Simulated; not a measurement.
# CoLaO3, PBEsol +U with spin-orbit coupling: a self-consistent calculation at fixed positions

Program: an electronic-structure code (development build), plane waves with its own PAW datasets. The cell is a known structure type with other elements put in, then strained and with its atoms displaced. It was generated, and needn't be a real material.

## Input

Lengths are in Å, energies in eV and positions fractional. Keys for the starting density, mixing and convergence are left out.

```yaml
crystal:
  lattice:
    - [3.871292, 0.023839, 0.037074]
    - [0.023839, 3.793307, -0.059593]
    - [0.037074, -0.059593, 3.638747]
  atoms:
    - { symbol: Co, position: [0.50242, 0.493561, 0.499587], spin: 3, spin_axis: [0.01019, -0.01637, 0.99981] }
    - { symbol: La, position: [0.008827, 0.0073, 0.002799] }
    - { symbol: O, position: [0.513961, 0.495109, 0.998246] }
    - { symbol: O, position: [0.003071, 0.497952, 0.506301] }
    - { symbol: O, position: [0.501986, 0.995845, 0.503752] }
kpoints:
  mp_grid: { grid: [5, 5, 5], shift: [0.5, 0.5, 0.5] }
magnetization:
  noncollinear: true
  spin_orbit: true
scf:
  occupations: { method: gaussian, width: 0.0556 }
hamiltonian:
  pseudopotentials: { kind: paw_fr }
  xc: pbesol
  hubbard:
    projectors: all-electron-ortho-atomic
    sites: [{ species: Co, l: d, u_eff: 4.72 }]
basis:
  ecutwfc: 420
```

## Result

- Free energy: -12943.4076 eV per cell, -2588.6815 eV per atom (its zero depends on the PAW datasets)
- Energy extrapolated to zero smearing: -12943.4071 eV per cell
- Valence electrons: 46
- k-points at the start of the run: 125
- Spin: spinor wavefunctions
- Total spin moment of the cell: about (0.1, 0.4, 1.9) μB

Electrons near each atom are the smooth valence density's integral over a sphere (radii in Å: Co 1.39, La 1.40, O 0.95). The spheres may overlap, only waves up to 11 Å⁻¹ are summed, and the values aren't ionic charges. The spin moments are the program's own, under a smooth weight round each atom that overlaps its neighbours', so an atom can show some of a neighbour's spin and they needn't add up to the total.

| Atom | Electrons | Spin moment (x, y, z), μB |
|---|---|---|
| Co 1 | 18.21 | 0.12, 0.36, 1.90 |
| La 2 | 8.20 | 0.00, 0.00, 0.01 |
| O 3 | 5.77 | 0.01, 0.05, 0.27 |
| O 4 | 5.71 | 0.01, 0.02, 0.12 |
| O 5 | 5.73 | 0.01, 0.03, 0.17 |

Eigenvalues of the Hubbard occupation matrices (spin and orbital together):

- Co 1 3d: 0.12 0.22 0.27 0.80 0.83 0.99 0.99 0.99 0.99 1.00

Long-wave Fourier components of the smooth valence density, as its integral over the cell times exp(-iG·r), in electrons:

| h k l | d, Å | Re | Im |
|---|---|---|---|
| 1 0 0 | 3.870 | -13.1 | 0.30 |
| 0 1 0 | 3.792 | -13.1 | -0.91 |
| 0 0 1 | 3.637 | -13.1 | 0.24 |
| 1 1 0 | 2.726 | 11.0 | -0.31 |
| 1 -1 0 | 2.691 | 10.7 | -0.88 |
| 1 0 1 | 2.677 | 10.8 | 0.04 |
| 0 1 -1 | 2.668 | 10.8 | 0.28 |
| 1 0 -1 | 2.624 | 10.6 | 0.04 |
| 0 1 1 | 2.583 | 10.4 | 0.02 |
| 1 -1 1 | 2.203 | 1.97 | -0.34 |
| 1 1 -1 | 2.191 | 1.86 | -0.39 |
| 1 1 1 | 2.172 | 1.79 | -0.86 |
| 1 -1 -1 | 2.126 | 1.58 | 0.15 |
| 2 0 0 | 1.935 | 19.0 | -1.10 |

This state isn't known to be the ground state.
